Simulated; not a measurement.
# K2Se4Nb2, a composed functional: a self-consistent calculation at fixed positions

Program: an electronic-structure code (development build), plane waves with its own PAW datasets. The cell is strained, with displaced atoms. It was generated, and needn't be a real material.

## Input

Lengths are in Å, energies in eV and positions fractional. Keys for the starting density, mixing and convergence are left out.

```yaml
crystal:
  lattice:
    - [3.492884, -0.02129, -0.004293]
    - [-1.76488, 3.07156, -0.041576]
    - [-0.021021, -0.247208, 17.240194]
  atoms:
    - { symbol: K, position: [0.002054, 0.931667, 0.996611] }
    - { symbol: K, position: [0.977922, 0.917451, 0.494613] }
    - { symbol: Se, position: [0.30836, 0.716232, 0.156389] }
    - { symbol: Se, position: [0.701669, 0.481114, 0.65438] }
    - { symbol: Se, position: [0.382845, 0.706085, 0.353813] }
    - { symbol: Se, position: [0.716793, 0.345118, 0.847187] }
    - { symbol: Nb, position: [0.047681, 0.175553, 0.243996] }
    - { symbol: Nb, position: [0.981231, 0.93028, 0.760168] }
kpoints:
  mp_grid: { grid: [4, 4, 1], shift: [0, 0, 0] }
magnetization:
  spin_polarized: false
scf:
  occupations: { method: gaussian, width: 0.0827 }
hamiltonian:
  pseudopotentials: { kind: paw }
  xc: { preset: r2scan0, exx: 0.202 }
basis:
  ecutwfc: 500
```

## Result

The hybrid ran on the mesh above. Its free energy and density were then corrected to a 6×6×1 mesh, by adding the change that an r2SCAN run showed between the two meshes.

- Free energy: -34126.2996 eV per cell, -4265.7875 eV per atom (its zero depends on the PAW datasets)
- Valence electrons: 108
- k-points at the start of the run: 10
- Spin: not polarised

Electrons near each atom are the smooth valence density's integral over a sphere (radii in Å: K 1.40, Se 1.40, Nb 1.40). The spheres may overlap, only waves up to 11 Å⁻¹ are summed, and the values aren't ionic charges.

| Atom | Electrons |
|---|---|
| K 1 | 7.86 |
| K 2 | 7.89 |
| Se 3 | 15.43 |
| Se 4 | 15.29 |
| Se 5 | 15.19 |
| Se 6 | 15.40 |
| Nb 7 | 11.39 |
| Nb 8 | 11.51 |

Long-wave Fourier components of the smooth valence density, as its integral over the cell times exp(-iG·r), in electrons:

| h k l | d, Å | Re | Im |
|---|---|---|---|
| 0 0 1 | 17.235 | 0.58 | 0.16 |
| 0 0 2 | 8.617 | -28.0 | 2.27 |
| 0 0 3 | 5.745 | -3.83 | -1.31 |
| 0 0 4 | 4.309 | -10.0 | 3.54 |
| 0 0 5 | 3.447 | 7.19 | -0.74 |
| 0 1 0 | 3.060 | -4.29 | 12.6 |
| 1 -1 0 | 3.049 | 0.91 | -4.23 |
| 0 1 -1 | 3.028 | -13.0 | 1.31 |
| 1 0 0 | 3.018 | 5.70 | 3.02 |
| 1 -1 1 | 3.009 | 27.9 | 7.27 |
| 0 1 1 | 2.998 | 20.7 | -12.1 |
| 1 -1 -1 | 2.997 | -42.1 | -9.88 |
| 1 0 -1 | 2.981 | 38.3 | -7.05 |
| 1 0 1 | 2.964 | -30.1 | 3.54 |

This state isn't known to be the ground state.
